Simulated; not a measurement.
# K2TeBr6, a composed functional: a self-consistent calculation at fixed positions

Program: an electronic-structure code (development build), plane waves with its own PAW datasets. The cell is strained, with displaced atoms. It was generated, and needn't be a real material.

## Input

Lengths are in Å, energies in eV and positions fractional. Keys for the starting density, mixing and convergence are left out.

```yaml
crystal:
  lattice:
    - [0.033571, 5.433397, 5.559014]
    - [5.351, 0.120195, 5.47239]
    - [5.407666, 5.403439, 0.063529]
  atoms:
    - { symbol: K, position: [0.281812, 0.24383, 0.236927] }
    - { symbol: K, position: [0.733387, 0.79063, 0.751406] }
    - { symbol: Te, position: [0.032596, 0.013439, 0.978007] }
    - { symbol: Br, position: [0.750835, 0.284599, 0.21153] }
    - { symbol: Br, position: [0.284289, 0.688055, 0.250336] }
    - { symbol: Br, position: [0.274231, 0.791892, 0.707461] }
    - { symbol: Br, position: [0.690895, 0.244279, 0.771244] }
    - { symbol: Br, position: [0.237847, 0.257772, 0.747702] }
    - { symbol: Br, position: [0.756363, 0.766613, 0.232984] }
kpoints:
  mp_grid: { grid: [3, 3, 3], shift: [0.5, 0.5, 0.0] }
magnetization:
  spin_polarized: false
scf:
  occupations: { method: methfessel_paxton, width: 0.0476 }
  lower_state_search: "off"
hamiltonian:
  pseudopotentials: { kind: paw }
  xc: { exchange: r2scan, correlation: pbe }
basis:
  ecutwfc: 500
```

## Result

- Free energy: -26843.6690 eV per cell, -2982.6299 eV per atom (its zero depends on the PAW datasets)
- Energy extrapolated to zero smearing: -26843.6690 eV per cell
- Valence electrons: 76
- k-points at the start of the run: 14
- Spin: not polarised

Electrons near each atom are the smooth valence density's integral over a sphere (radii in Å: K 1.40, Te 1.40, Br 1.40). The spheres may overlap, only waves up to 11 Å⁻¹ are summed, and the values aren't ionic charges.

| Atom | Electrons |
|---|---|
| K 1 | 7.79 |
| K 2 | 7.78 |
| Te 3 | 13.78 |
| Br 4 | 6.09 |
| Br 5 | 6.05 |
| Br 6 | 6.10 |
| Br 7 | 6.05 |
| Br 8 | 6.16 |
| Br 9 | 6.08 |

Long-wave Fourier components of the smooth valence density, as its integral over the cell times exp(-iG·r), in electrons:

| h k l | d, Å | Re | Im |
|---|---|---|---|
| 1 1 1 | 6.320 | 13.7 | -1.92 |
| 1 0 0 | 6.266 | 7.48 | -2.55 |
| 0 0 1 | 6.223 | 15.3 | 1.70 |
| 0 1 0 | 6.135 | 14.2 | -1.81 |
| 1 1 0 | 5.482 | 8.17 | -1.11 |
| 0 1 1 | 5.362 | 9.30 | 2.89 |
| 1 0 1 | 5.356 | 9.46 | 1.89 |
| 2 1 1 | 3.885 | 14.4 | -9.63 |
| 1 0 -1 | 3.842 | 13.7 | -0.48 |
| 1 2 1 | 3.825 | 13.5 | 1.25 |
| 1 1 2 | 3.822 | 14.8 | -3.49 |
| 0 1 -1 | 3.779 | 13.6 | -9.08 |
| 1 -1 0 | 3.758 | 14.8 | -0.21 |
| 2 2 1 | 3.319 | 8.58 | -5.30 |

This state isn't known to be the ground state.
